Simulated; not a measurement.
# Ba4Cu2W2O12, PBE +U: a self-consistent calculation at fixed positions

Program: an electronic-structure code (development build), plane waves with its own PAW datasets. The cell matches entry 1521256 of the Crystallography Open Database, at 1.002 times its volume per atom.

## Input

Lengths are in Å, energies in eV and positions fractional. Keys for the starting density, mixing and convergence are left out.

```yaml
crystal:
  lattice:
    - [0.0, 0.0, 8.64253026]
    - [-5.56821403, 5.56821403, 0.0]
    - [2.78410702, 2.78410702, -4.32126513]
  atoms:
    - { symbol: Ba, position: [0.0, 0.75, 0.5] }
    - { symbol: Ba, position: [0.5, 0.25, 0.5] }
    - { symbol: Ba, position: [0.0, 0.25, 0.5] }
    - { symbol: Ba, position: [0.5, 0.75, 0.5] }
    - { symbol: Cu, position: [0.0, 0.0, 0.0] }
    - { symbol: Cu, position: [0.5, 0.5, 0.0] }
    - { symbol: W, position: [0.0, 0.5, 0.0] }
    - { symbol: W, position: [0.5, 0.0, 0.0] }
    - { symbol: O, position: [0.255, 0.983, 0.51] }
    - { symbol: O, position: [0.755, 0.483, 0.51] }
    - { symbol: O, position: [0.017, 0.255, 0.034] }
    - { symbol: O, position: [0.517, 0.755, 0.034] }
    - { symbol: O, position: [0.245, 0.517, 0.49] }
    - { symbol: O, position: [0.745, 0.017, 0.49] }
    - { symbol: O, position: [0.483, 0.245, 0.966] }
    - { symbol: O, position: [0.983, 0.745, 0.966] }
    - { symbol: O, position: [0.28, 0.0, 0.0] }
    - { symbol: O, position: [0.78, 0.5, 0.0] }
    - { symbol: O, position: [0.22, 0.5, 0.0] }
    - { symbol: O, position: [0.72, 0.0, 0.0] }
kpoints:
  mp_grid: { grid: [3, 3, 5], shift: [0.5, 0.5, 0.5] }
magnetization:
  spin_polarized: true
scf:
  occupations: { method: fermi_dirac }
hamiltonian:
  pseudopotentials: { kind: paw }
  xc: pbe
  hubbard:
    projectors: all-electron-ortho-atomic
    sites:
      - { species: Cu, l: d, u_eff: 5.93 }
      - { species: W, l: d, u_eff: 2.16 }
basis:
  ecutwfc: 420
```

## Result

- Free energy: -64635.4097 eV per cell, -3231.7705 eV per atom (its zero depends on the PAW datasets)
- Energy extrapolated to zero smearing: -64635.4089 eV per cell
- Valence electrons: 178
- k-points at the start of the run: 23
- Spin: collinear
- Total spin moment of the cell: about -2.0 μB

Electrons near each atom are the smooth valence density's integral over a sphere (radii in Å: Ba 1.40, Cu 1.40, W 1.40, O 0.95). The spheres may overlap, only waves up to 11 Å⁻¹ are summed, and the values aren't ionic charges. The spin moments are the program's own, from other spheres that don't overlap.

| Atom | Electrons | Spin moment, μB |
|---|---|---|
| Ba 1 | 7.40 | 0.00 |
| Ba 2 | 7.40 | 0.00 |
| Ba 3 | 7.40 | 0.00 |
| Ba 4 | 7.40 | 0.00 |
| Cu 5 | 18.66 | -0.70 |
| Cu 6 | 18.66 | -0.70 |
| W 7 | 13.53 | -0.01 |
| W 8 | 13.53 | -0.01 |
| O 9 | 5.74 | -0.06 |
| O 10 | 5.74 | -0.06 |
| O 11 | 5.74 | -0.06 |
| O 12 | 5.74 | -0.06 |
| O 13 | 5.74 | -0.06 |
| O 14 | 5.74 | -0.06 |
| O 15 | 5.74 | -0.06 |
| O 16 | 5.74 | -0.06 |
| O 17 | 5.75 | 0.00 |
| O 18 | 5.75 | 0.00 |
| O 19 | 5.75 | 0.00 |
| O 20 | 5.75 | 0.00 |

Long-wave Fourier components of the smooth valence density, as its integral over the cell times exp(-iG·r), in electrons:

| h k l | d, Å | Re | Im |
|---|---|---|---|
| 1 1 -1 | 4.681 | 7.58 | 0.00 |
| 1 -1 0 | 4.681 | 7.59 | 0.00 |
| 1 1 0 | 4.681 | 7.59 | 0.00 |
| 1 -1 -1 | 4.681 | 7.59 | 0.00 |
| 2 0 -1 | 4.321 | 51.9 | 0.00 |
| 0 0 1 | 3.937 | 49.6 | 0.00 |
| 0 2 0 | 3.937 | 49.6 | 0.00 |
| 2 0 0 | 2.910 | 38.2 | 0.00 |
| 2 0 -2 | 2.910 | 38.2 | 0.00 |
| 2 -2 -1 | 2.910 | 38.2 | 0.00 |
| 2 2 -1 | 2.910 | 38.2 | 0.00 |
| 0 2 -1 | 2.784 | 36.6 | 0.00 |
| 0 2 1 | 2.784 | 36.6 | 0.00 |
| 3 1 -2 | 2.559 | 22.5 | 0.00 |

This state isn't known to be the ground state.
